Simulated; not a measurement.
# Pr4F4Cl4Br, a composed functional: a self-consistent calculation at fixed positions

Program: an electronic-structure code (development build), plane waves with its own PAW datasets. The cell is a crystal's, with a point defect. It was generated, and needn't be a real material.

## Input

Lengths are in Å, energies in eV and positions fractional. Keys for the starting density, mixing and convergence are left out.

```yaml
crystal:
  lattice:
    - [4.170876, 0.060983, -6.881695]
    - [0.019873, 4.099714, -0.024378]
    - [4.319377, -0.021237, 6.969753]
  atoms:
    - { symbol: Pr, position: [0.015175, 0.250941, 0.22277] }
    - { symbol: Pr, position: [0.522159, 0.269467, 0.76474] }
    - { symbol: Pr, position: [0.469657, 0.776086, 0.223607] }
    - { symbol: Pr, position: [0.91858, 0.74218, 0.742056] }
    - { symbol: F, position: [0.389792, 0.267522, 0.379323] }
    - { symbol: F, position: [0.87633, 0.255086, 0.838567] }
    - { symbol: F, position: [0.153909, 0.762511, 0.147619] }
    - { symbol: F, position: [0.630796, 0.721661, 0.618567] }
    - { symbol: Cl, position: [0.322077, 0.275164, 0.963696] }
    - { symbol: Cl, position: [0.766766, 0.240583, 0.443411] }
    - { symbol: Cl, position: [0.22368, 0.767477, 0.554589] }
    - { symbol: Cl, position: [0.696322, 0.743334, 0.058332] }
    - { symbol: Br, position: [0.365549, 0.707028, 0.844219] }
kpoints:
  mp_grid: { grid: [3, 5, 3], shift: [0.5, 0.0, 0.5] }
magnetization:
  spin_polarized: false
scf:
  occupations: { method: fermi_dirac }
  lower_state_search: "off"
hamiltonian:
  pseudopotentials: { kind: paw }
  xc:
    exchange: { pbe: { weight: 1.0, kappa: 0.806, mu: 0.1429 } }
    correlation: pbe
basis:
  ecutwfc: 420
```

## Result

- Free energy: -37613.0666 eV per cell, -2893.3128 eV per atom (its zero depends on the PAW datasets)
- Energy extrapolated to zero smearing: -37612.0799 eV per cell
- Valence electrons: 115
- k-points at the start of the run: 23
- Spin: not polarised

Electrons near each atom are the smooth valence density's integral over a sphere (radii in Å: Pr 1.40, F 0.96, Cl 1.28, Br 1.40). The spheres may overlap, only waves up to 11 Å⁻¹ are summed, and the values aren't ionic charges.

| Atom | Electrons |
|---|---|
| Pr 1 | 10.40 |
| Pr 2 | 10.70 |
| Pr 3 | 10.53 |
| Pr 4 | 10.66 |
| F 5 | 6.67 |
| F 6 | 6.74 |
| F 7 | 6.70 |
| F 8 | 6.75 |
| Cl 9 | 6.58 |
| Cl 10 | 6.25 |
| Cl 11 | 6.45 |
| Cl 12 | 6.37 |
| Br 13 | 7.21 |

Long-wave Fourier components of the smooth valence density, as its integral over the cell times exp(-iG·r), in electrons:

| h k l | d, Å | Re | Im |
|---|---|---|---|
| 0 0 1 | 7.306 | 5.42 | 4.56 |
| 1 0 0 | 7.170 | -9.50 | -0.64 |
| 1 0 -1 | 6.924 | 15.4 | -1.46 |
| 1 0 1 | 4.244 | -8.92 | -5.58 |
| 0 1 0 | 4.099 | -2.87 | 4.14 |
| 1 0 -2 | 4.092 | -4.75 | 2.49 |
| 2 0 -1 | 4.020 | 12.5 | 5.41 |
| 0 0 2 | 3.653 | -18.7 | -1.79 |
| 2 0 0 | 3.585 | 7.80 | 9.76 |
| 1 1 0 | 3.581 | 4.36 | -3.10 |
| 0 1 1 | 3.578 | -2.34 | -2.65 |
| 0 1 -1 | 3.572 | 1.32 | 5.24 |
| 1 1 -1 | 3.546 | 10.6 | -3.81 |
| 1 -1 0 | 3.537 | -0.60 | 2.17 |

This state isn't known to be the ground state.
